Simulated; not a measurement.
# MnNbCl6, PBE: a self-consistent calculation at fixed positions

Program: an electronic-structure code (development build), plane waves with its own PAW datasets. The cell is a known structure type with other elements put in, at an estimated volume. It was generated, and needn't be a real material.

## Input

Lengths are in Å, energies in eV and positions fractional. Keys for the starting density, mixing and convergence are left out.

```yaml
crystal:
  lattice:
    - [6.775949, 0.0, 0.0]
    - [-3.387974, 5.868148, 0.0]
    - [0.0, -3.912094, 6.039428]
  atoms:
    - { symbol: Mn, position: [0.5, 0.0, 0.5] }
    - { symbol: Nb, position: [0.0, 0.0, 0.0] }
    - { symbol: Cl, position: [0.3427, 0.4819, 0.2427] }
    - { symbol: Cl, position: [0.7608, 0.1035, 0.2427] }
    - { symbol: Cl, position: [0.1392, 0.9, 0.2427] }
    - { symbol: Cl, position: [0.6573, 0.5181, 0.7573] }
    - { symbol: Cl, position: [0.2392, 0.8965, 0.7573] }
    - { symbol: Cl, position: [0.8608, 0.1, 0.7573] }
kpoints:
  mp_grid: { grid: [3, 4, 3], shift: [0.5, 0.0, 0.5] }
magnetization:
  spin_polarized: false
scf:
  occupations: { method: fermi_dirac }
  lower_state_search: "off"
hamiltonian:
  pseudopotentials: { kind: paw }
  xc: pbe
total_charge: -1
basis:
  ecutwfc: 420
```

## Result

- Free energy: -14930.3286 eV per cell, -1866.2911 eV per atom (its zero depends on the PAW datasets)
- Energy extrapolated to zero smearing: -14930.1179 eV per cell
- Valence electrons: 71
- k-points at the start of the run: 19
- Spin: not polarised

Electrons near each atom are the smooth valence density's integral over a sphere (radii in Å: Mn 1.40, Nb 1.40, Cl 1.28). The spheres may overlap, only waves up to 11 Å⁻¹ are summed, and the values aren't ionic charges.

| Atom | Electrons |
|---|---|
| Mn 1 | 13.90 |
| Nb 2 | 11.21 |
| Cl 3 | 6.23 |
| Cl 4 | 6.23 |
| Cl 5 | 6.23 |
| Cl 6 | 6.23 |
| Cl 7 | 6.23 |
| Cl 8 | 6.23 |

Long-wave Fourier components of the smooth valence density, as its integral over the cell times exp(-iG·r), in electrons:

| h k l | d, Å | Re | Im |
|---|---|---|---|
| 0 0 1 | 6.039 | -1.11 | 0.00 |
| 1 0 0 | 5.583 | -1.01 | 0.00 |
| 1 -1 0 | 5.583 | -1.01 | 0.00 |
| 0 1 -1 | 5.583 | -1.01 | 0.00 |
| 0 1 0 | 4.925 | 29.0 | 0.00 |
| 1 0 -1 | 4.925 | 29.0 | 0.00 |
| 1 -1 1 | 4.925 | 29.0 | 0.00 |
| 0 1 -2 | 3.586 | 14.0 | 0.00 |
| 1 0 1 | 3.586 | 14.0 | 0.00 |
| 1 -1 -1 | 3.586 | 14.0 | 0.00 |
| 1 1 -1 | 3.388 | 7.93 | 0.00 |
| 2 -1 0 | 3.388 | 7.93 | 0.00 |
| 1 -2 1 | 3.388 | 7.93 | 0.00 |
| 0 1 1 | 3.083 | -4.42 | 0.00 |

This state isn't known to be the ground state.
